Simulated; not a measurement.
# Sb6O4Li2, r2SCAN: a self-consistent calculation at fixed positions

Program: an electronic-structure code (development build), plane waves with its own PAW datasets. The cell is a known structure type with other elements put in, at an estimated volume, with no exact symmetry. It was generated, and needn't be a real material.

## Input

Lengths are in Å, energies in eV and positions fractional. Keys for the starting density, mixing and convergence are left out.

```yaml
crystal:
  lattice:
    - [-0.01172032, 0.00873329, 6.3293471]
    - [6.65649996, 0.00262256, -0.01229673]
    - [3.33629346, 5.49409343, -3.16319538]
  atoms:
    - { symbol: Sb, position: [0.516479, 0.978182, 0.515769] }
    - { symbol: Sb, position: [0.005202, 0.964132, 0.500792] }
    - { symbol: Sb, position: [0.985191, 0.503877, 0.495456] }
    - { symbol: Sb, position: [0.516146, 0.493289, 0.499244] }
    - { symbol: O, position: [0.109441, 0.237726, 0.187962] }
    - { symbol: O, position: [0.907925, 0.76676, 0.818015] }
    - { symbol: O, position: [0.408275, 0.385112, 0.820308] }
    - { symbol: O, position: [0.590388, 0.57891, 0.185526] }
    - { symbol: Sb, position: [0.978883, 0.019987, 0.974431] }
    - { symbol: Sb, position: [0.519357, 0.98562, 0.99116] }
    - { symbol: Li, position: [0.2639, 0.497343, 0.006919] }
    - { symbol: Li, position: [0.763934, 0.491583, 0.01289] }
kpoints:
  mp_grid: { grid: [4, 3, 4], shift: [0.5, 0.0, 0.0] }
magnetization:
  spin_polarized: false
scf:
  occupations: { method: fermi_dirac }
  lower_state_search: "off"
hamiltonian:
  pseudopotentials: { kind: paw }
  xc: r2scan
basis:
  ecutwfc: 500
```

## Result

- Free energy: -41676.4511 eV per cell, -3473.0376 eV per atom (its zero depends on the PAW datasets)
- Energy extrapolated to zero smearing: -41676.3860 eV per cell
- Valence electrons: 120
- k-points at the start of the run: 24
- Spin: not polarised

Electrons near each atom are the smooth valence density's integral over a sphere (radii in Å: Sb 1.40, O 0.95, Li 1.40). The spheres may overlap, only waves up to 11 Å⁻¹ are summed, and the values aren't ionic charges.

| Atom | Electrons |
|---|---|
| Sb 1 | 12.90 |
| Sb 2 | 12.89 |
| Sb 3 | 12.92 |
| Sb 4 | 12.91 |
| O 5 | 5.54 |
| O 6 | 5.59 |
| O 7 | 5.56 |
| O 8 | 5.61 |
| Sb 9 | 12.89 |
| Sb 10 | 12.92 |
| Li 11 | 2.76 |
| Li 12 | 2.68 |

Long-wave Fourier components of the smooth valence density, as its integral over the cell times exp(-iG·r), in electrons:

| h k l | d, Å | Re | Im |
|---|---|---|---|
| 0 1 1 | 5.696 | 12.5 | 0.31 |
| 0 1 0 | 5.692 | 11.5 | 2.56 |
| 0 0 1 | 5.497 | -11.1 | 3.04 |
| 1 0 0 | 5.492 | -0.33 | 5.82 |
| 1 0 -1 | 5.479 | 0.34 | -0.54 |
| 1 -1 -1 | 4.595 | 0.16 | 7.86 |
| 1 1 0 | 4.578 | -1.61 | 1.63 |
| 1 -1 0 | 3.528 | 15.7 | 0.60 |
| 1 -1 -2 | 3.523 | -16.1 | -1.13 |
| 1 1 1 | 3.522 | -16.2 | 0.66 |
| 1 1 -1 | 3.514 | 15.3 | 0.74 |
| 0 2 1 | 3.328 | -25.9 | -6.08 |
| 0 1 2 | 3.211 | 15.8 | 5.78 |
| 0 1 -1 | 3.209 | 15.8 | -8.15 |

This state isn't known to be the ground state.
